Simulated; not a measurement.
# Nb2P2Na2O10, a composed functional: a self-consistent calculation at fixed positions

Program: an electronic-structure code (development build), plane waves with its own PAW datasets. The cell is a known structure type with other elements put in, at an estimated volume. It was generated, and needn't be a real material.

## Input

Lengths are in Å, energies in eV and positions fractional. Keys for the starting density, mixing and convergence are left out.

```yaml
crystal:
  lattice:
    - [6.546293, 0.0, 0.0]
    - [0.0, 8.48594, 0.0]
    - [-3.044664, 0.0, 6.459412]
  atoms:
    - { symbol: Nb, position: [0.7464, 0.2617, 0.0285] }
    - { symbol: Nb, position: [0.2536, 0.7617, 0.9715] }
    - { symbol: P, position: [0.2495, 0.4344, 0.2487] }
    - { symbol: P, position: [0.7505, 0.9344, 0.7513] }
    - { symbol: Na, position: [0.2473, 0.4129, 0.7167] }
    - { symbol: Na, position: [0.7527, 0.9129, 0.2833] }
    - { symbol: O, position: [0.7486, 0.1793, 0.7472] }
    - { symbol: O, position: [0.2514, 0.6793, 0.2528] }
    - { symbol: O, position: [0.8479, 0.0392, 0.1301] }
    - { symbol: O, position: [0.1521, 0.5392, 0.8699] }
    - { symbol: O, position: [0.0612, 0.3282, 0.0919] }
    - { symbol: O, position: [0.9388, 0.8282, 0.9081] }
    - { symbol: O, position: [0.6439, 0.463, 0.8664] }
    - { symbol: O, position: [0.3561, 0.963, 0.1336] }
    - { symbol: O, position: [0.4282, 0.1793, 0.8994] }
    - { symbol: O, position: [0.5718, 0.6793, 0.1006] }
kpoints:
  mp_grid: { grid: [3, 2, 3], shift: [0.5, 0.0, 0.5] }
magnetization:
  spin_polarized: false
scf:
  occupations: { method: fermi_dirac, width: 0.0436 }
  lower_state_search: "off"
hamiltonian:
  pseudopotentials: { kind: paw }
  xc:
    exchange: { pbe: { weight: 1.0, kappa: 1.249, mu: 0.1229 } }
    correlation: pbe
basis:
  ecutwfc: 420
```

## Result

- Free energy: -18991.7152 eV per cell, -1186.9822 eV per atom (its zero depends on the PAW datasets)
- Energy extrapolated to zero smearing: -18991.6616 eV per cell
- Valence electrons: 114
- k-points at the start of the run: 10
- Spin: not polarised

Electrons near each atom are the smooth valence density's integral over a sphere (radii in Å: Nb 1.40, P 1.39, Na 1.40, O 0.95). The spheres may overlap, only waves up to 11 Å⁻¹ are summed, and the values aren't ionic charges.

| Atom | Electrons |
|---|---|
| Nb 1 | 11.60 |
| Nb 2 | 11.60 |
| P 3 | 5.19 |
| P 4 | 5.19 |
| Na 5 | 8.80 |
| Na 6 | 8.80 |
| O 7 | 5.44 |
| O 8 | 5.44 |
| O 9 | 5.57 |
| O 10 | 5.57 |
| O 11 | 5.82 |
| O 12 | 5.82 |
| O 13 | 5.44 |
| O 14 | 5.44 |
| O 15 | 5.44 |
| O 16 | 5.44 |

Long-wave Fourier components of the smooth valence density, as its integral over the cell times exp(-iG·r), in electrons:

| h k l | d, Å | Re | Im |
|---|---|---|---|
| 0 0 1 | 6.459 | 52.3 | 0.00 |
| 1 0 0 | 5.921 | -0.89 | 0.00 |
| 1 0 -1 | 5.755 | -1.59 | 0.00 |
| 0 1 1 | 5.140 | 12.8 | -12.8 |
| 0 1 -1 | 5.140 | -12.8 | 12.8 |
| 1 1 0 | 4.856 | 14.5 | 22.3 |
| 1 -1 0 | 4.856 | -14.5 | 22.3 |
| 1 1 -1 | 4.763 | 28.5 | -3.89 |
| 1 -1 -1 | 4.763 | -28.5 | -3.89 |
| 0 2 0 | 4.243 | -7.02 | 11.3 |
| 1 0 1 | 3.657 | 3.02 | 0.00 |
| 0 2 1 | 3.546 | -13.9 | 0.09 |
| 0 2 -1 | 3.546 | -13.9 | 0.09 |
| 1 0 -2 | 3.540 | -0.81 | 0.00 |

This state isn't known to be the ground state.
